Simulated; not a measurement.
# Ba2Fe4, PBE +U with spin-orbit coupling: a self-consistent calculation at fixed positions

Program: an electronic-structure code (development build), plane waves with its own PAW datasets. The cell is a known structure type with other elements put in, at an estimated volume. It was generated, and needn't be a real material.

## Input

Lengths are in Å, energies in eV and positions fractional. Keys for the starting density, mixing and convergence are left out.

```yaml
crystal:
  lattice:
    - [4.52439546, 0.0, 0.0]
    - [0.0, 3.80769421, 0.0]
    - [-1.65107822, 0.0, 8.07562417]
  atoms:
    - { symbol: Ba, position: [0.41978, 0.25, 0.2847] }
    - { symbol: Ba, position: [0.58022, 0.75, 0.7153] }
    - { symbol: Fe, position: [0.82881, 0.25, 0.02234], spin: 4, spin_axis: [-0.20031, 0.0, 0.97973] }
    - { symbol: Fe, position: [0.17119, 0.75, 0.97766], spin: -4, spin_axis: [-0.20031, 0.0, 0.97973] }
    - { symbol: Fe, position: [0.0391, 0.25, 0.6047], spin: 4, spin_axis: [-0.20031, 0.0, 0.97973] }
    - { symbol: Fe, position: [0.9609, 0.75, 0.3953], spin: -4, spin_axis: [-0.20031, 0.0, 0.97973] }
kpoints:
  mp_grid: { grid: [4, 5, 3], shift: [0.0, 0.0, 0.0] }
magnetization:
  noncollinear: true
  spin_orbit: true
scf:
  occupations: { method: fermi_dirac, width: 0.0648 }
hamiltonian:
  pseudopotentials: { kind: paw_fr }
  xc: pbe
  hubbard:
    projectors: all-electron-ortho-atomic
    sites: [{ species: Fe, l: d, u_eff: 5.18 }]
basis:
  ecutwfc: 420
```

## Result

- Free energy: -29818.3598 eV per cell, -4969.7266 eV per atom (its zero depends on the PAW datasets)
- Energy extrapolated to zero smearing: -29818.3383 eV per cell
- Valence electrons: 84
- k-points at the start of the run: 35
- Spin: spinor wavefunctions
- Total spin moment of the cell: about (0.0, 0.0, 0.0) μB

Electrons near each atom are the smooth valence density's integral over a sphere (radii in Å: Ba 1.40, Fe 1.40). The spheres may overlap, only waves up to 11 Å⁻¹ are summed, and the values aren't ionic charges. The spin moments are the program's own, under a smooth weight round each atom that overlaps its neighbours', so an atom can show some of a neighbour's spin and they needn't add up to the total.

| Atom | Electrons | Spin moment (x, y, z), μB |
|---|---|---|
| Ba 1 | 7.51 | 0.01, 0.00, -0.01 |
| Ba 2 | 7.51 | -0.01, 0.00, 0.01 |
| Fe 3 | 15.25 | -2.39, 0.00, 1.26 |
| Fe 4 | 15.25 | 2.39, 0.00, -1.26 |
| Fe 5 | 15.35 | -2.32, 0.00, 1.32 |
| Fe 6 | 15.35 | 2.32, 0.00, -1.32 |

Eigenvalues of the Hubbard occupation matrices (spin and orbital together):

- Fe 3 3d: 0.02 0.02 0.02 0.91 0.93 0.97 0.97 0.98 0.98 0.99
- Fe 4 3d: 0.02 0.02 0.02 0.91 0.93 0.97 0.97 0.98 0.98 0.99
- Fe 5 3d: 0.02 0.02 0.03 0.93 0.93 0.97 0.97 0.98 0.98 0.98
- Fe 6 3d: 0.02 0.02 0.03 0.93 0.93 0.97 0.97 0.98 0.98 0.98

Long-wave Fourier components of the smooth valence density, as its integral over the cell times exp(-iG·r), in electrons:

| h k l | d, Å | Re | Im |
|---|---|---|---|
| 0 0 1 | 8.076 | 2.42 | 0.00 |
| 1 0 0 | 4.433 | 29.0 | 0.00 |
| 1 0 -1 | 4.263 | -7.83 | 0.00 |
| 0 0 2 | 4.038 | 22.3 | 0.00 |
| 1 0 1 | 3.594 | -3.20 | 0.00 |
| 0 1 1 | 3.444 | 3.23 | 0.00 |
| 0 1 -1 | 3.444 | -3.23 | 0.00 |
| 1 0 -2 | 3.336 | 21.5 | 0.00 |
| 1 1 0 | 2.888 | 11.2 | 0.00 |
| 1 -1 0 | 2.888 | -11.2 | 0.00 |
| 1 1 -1 | 2.840 | 7.24 | 0.00 |
| 1 -1 -1 | 2.840 | -7.24 | 0.00 |
| 0 1 2 | 2.770 | -24.5 | 0.00 |
| 0 1 -2 | 2.770 | 24.5 | 0.00 |

This state isn't known to be the ground state.
